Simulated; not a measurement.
# Cd2Mo2O8, a composed functional: a self-consistent calculation at fixed positions

Program: an electronic-structure code (development build), plane waves with its own PAW datasets. The cell is a known structure type with other elements put in, then strained and with its atoms displaced. It was generated, and needn't be a real material.

## Input

Lengths are in Å, energies in eV and positions fractional. Keys for the starting density, mixing and convergence are left out.

```yaml
crystal:
  lattice:
    - [2.968259, 4.449841, 0.026827]
    - [2.975353, -4.454459, -0.021298]
    - [-0.006744, -0.03821, -7.182714]
  atoms:
    - { symbol: Cd, position: [0.99363, 0.993969, 0.998241] }
    - { symbol: Cd, position: [0.000492, 0.0099, 0.490395] }
    - { symbol: Mo, position: [0.349466, 0.640807, 0.752773] }
    - { symbol: Mo, position: [0.636895, 0.346904, 0.256879] }
    - { symbol: O, position: [0.223624, 0.756413, 0.958958] }
    - { symbol: O, position: [0.760861, 0.235068, 0.464291] }
    - { symbol: O, position: [0.756531, 0.226703, 0.027219] }
    - { symbol: O, position: [0.241437, 0.758845, 0.524871] }
    - { symbol: O, position: [0.232343, 0.272066, 0.751511] }
    - { symbol: O, position: [0.761713, 0.733218, 0.255825] }
    - { symbol: O, position: [0.281005, 0.23714, 0.23812] }
    - { symbol: O, position: [0.726549, 0.75391, 0.754325] }
kpoints:
  mp_grid: { grid: [4, 4, 3], shift: [0.0, 0.5, 0.5] }
magnetization:
  spin_polarized: false
scf:
  occupations: { method: fermi_dirac }
  lower_state_search: "off"
hamiltonian:
  pseudopotentials: { kind: paw }
  xc: { exchange: { rpbe: 0.88, slater: 0.12 }, correlation: pbe }
basis:
  ecutwfc: 420
```

## Result

- Free energy: -30895.7513 eV per cell, -2574.6459 eV per atom (its zero depends on the PAW datasets)
- Energy extrapolated to zero smearing: -30895.7513 eV per cell
- Valence electrons: 116
- k-points at the start of the run: 24
- Spin: not polarised

Electrons near each atom are the smooth valence density's integral over a sphere (radii in Å: Cd 1.40, Mo 1.40, O 0.95). The spheres may overlap, only waves up to 11 Å⁻¹ are summed, and the values aren't ionic charges.

| Atom | Electrons |
|---|---|
| Cd 1 | 18.78 |
| Cd 2 | 18.71 |
| Mo 3 | 13.50 |
| Mo 4 | 13.54 |
| O 5 | 5.66 |
| O 6 | 5.69 |
| O 7 | 5.57 |
| O 8 | 5.59 |
| O 9 | 5.67 |
| O 10 | 5.62 |
| O 11 | 5.73 |
| O 12 | 5.64 |

Long-wave Fourier components of the smooth valence density, as its integral over the cell times exp(-iG·r), in electrons:

| h k l | d, Å | Re | Im |
|---|---|---|---|
| 0 0 1 | 7.182 | 0.12 | -0.74 |
| 0 1 0 | 4.947 | 21.9 | -0.72 |
| 1 0 0 | 4.940 | 21.4 | 0.24 |
| 1 -1 0 | 4.452 | 27.0 | 0.99 |
| 1 0 -1 | 4.084 | -18.7 | -0.41 |
| 0 1 1 | 4.082 | -19.0 | -0.59 |
| 0 1 -1 | 4.066 | 19.8 | 3.34 |
| 1 0 1 | 4.056 | 19.6 | 0.46 |
| 1 -1 -1 | 3.802 | 21.8 | 0.16 |
| 1 -1 1 | 3.766 | -20.4 | -1.53 |
| 0 0 2 | 3.591 | 10.5 | 4.55 |
| 1 1 0 | 2.972 | 41.4 | 2.45 |
| 1 0 -2 | 2.915 | 38.4 | -0.87 |
| 0 1 2 | 2.912 | 36.0 | 1.13 |

This state isn't known to be the ground state.
